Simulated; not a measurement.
# Ni3Ag3O6, PBE: a self-consistent calculation at fixed positions

Program: an electronic-structure code (development build), plane waves with its own PAW datasets. The cell is a slab in vacuum. It was generated, and needn't be a real material.

## Input

Lengths are in Å, energies in eV and positions fractional. Keys for the starting density, mixing and convergence are left out.

```yaml
crystal:
  lattice:
    - [3.059244, 0.0, 0.0]
    - [-1.759166, 6.247984, 0.0]
    - [0.0, 0.0, 24.30757847]
  atoms:
    - { symbol: Ni, position: [0.880819, 0.448658, 0.42214609] }
    - { symbol: Ni, position: [0.407516, 0.419757, 0.5326628] }
    - { symbol: Ni, position: [0.793323, 0.386674, 0.65031482] }
    - { symbol: Ag, position: [0.150083, 0.97879, 0.36161587] }
    - { symbol: Ag, position: [0.599639, 0.941176, 0.48152039] }
    - { symbol: Ag, position: [0.160959, 0.870403, 0.583601] }
    - { symbol: O, position: [0.34434, 0.339272, 0.38133195] }
    - { symbol: O, position: [0.728747, 0.266891, 0.47913737] }
    - { symbol: O, position: [0.324661, 0.252176, 0.58710309] }
    - { symbol: O, position: [0.012271, 0.665524, 0.34968518] }
    - { symbol: O, position: [0.446714, 0.585846, 0.45740298] }
    - { symbol: O, position: [0.114563, 0.522837, 0.56524067] }
kpoints:
  mp_grid: { grid: [6, 3, 1], shift: [0.0, 0.5, 0.0] }
magnetization:
  spin_polarized: false
scf:
  occupations: { method: fermi_dirac }
  lower_state_search: "off"
hamiltonian:
  pseudopotentials: { kind: paw }
  xc: pbe
efield:
  axis: 3
  dipole_correction: true
  amplitude: -0.056
basis:
  ecutwfc: 420
```

## Result

- Free energy: -43677.9310 eV per cell, -3639.8276 eV per atom (its zero depends on the PAW datasets)
- Energy extrapolated to zero smearing: -43677.7168 eV per cell
- Valence electrons: 147
- k-points at the start of the run: 10
- Spin: not polarised

Electrons near each atom are the smooth valence density's integral over a sphere (radii in Å: Ni 1.38, Ag 1.40, O 0.95). The spheres may overlap, only waves up to 11 Å⁻¹ are summed, and the values aren't ionic charges.

| Atom | Electrons |
|---|---|
| Ni 1 | 18.41 |
| Ni 2 | 19.75 |
| Ni 3 | 16.96 |
| Ag 4 | 17.98 |
| Ag 5 | 18.01 |
| Ag 6 | 17.87 |
| O 7 | 5.47 |
| O 8 | 5.63 |
| O 9 | 5.59 |
| O 10 | 5.35 |
| O 11 | 5.56 |
| O 12 | 5.88 |

Long-wave Fourier components of the smooth valence density, as its integral over the cell times exp(-iG·r), in electrons:

| h k l | d, Å | Re | Im |
|---|---|---|---|
| 0 0 1 | 24.308 | -121 | -3.19 |
| 0 0 2 | 12.154 | 60.6 | 3.72 |
| 0 0 3 | 8.102 | -2.48 | -0.61 |
| 0 1 0 | 6.248 | -15.3 | -10.7 |
| 0 0 4 | 6.077 | -23.9 | -4.52 |
| 0 1 1 | 6.051 | 20.5 | -2.97 |
| 0 1 -1 | 6.051 | 5.39 | 19.0 |
| 0 1 2 | 5.557 | -13.8 | 8.30 |
| 0 1 -2 | 5.557 | -1.06 | -12.4 |
| 0 1 3 | 4.948 | -1.56 | -0.16 |
| 0 1 -3 | 4.948 | 5.61 | -5.24 |
| 0 0 5 | 4.862 | 16.4 | 8.22 |
| 0 1 4 | 4.356 | 14.5 | -13.2 |
| 0 1 -4 | 4.356 | -11.5 | 18.9 |

This state isn't known to be the ground state.
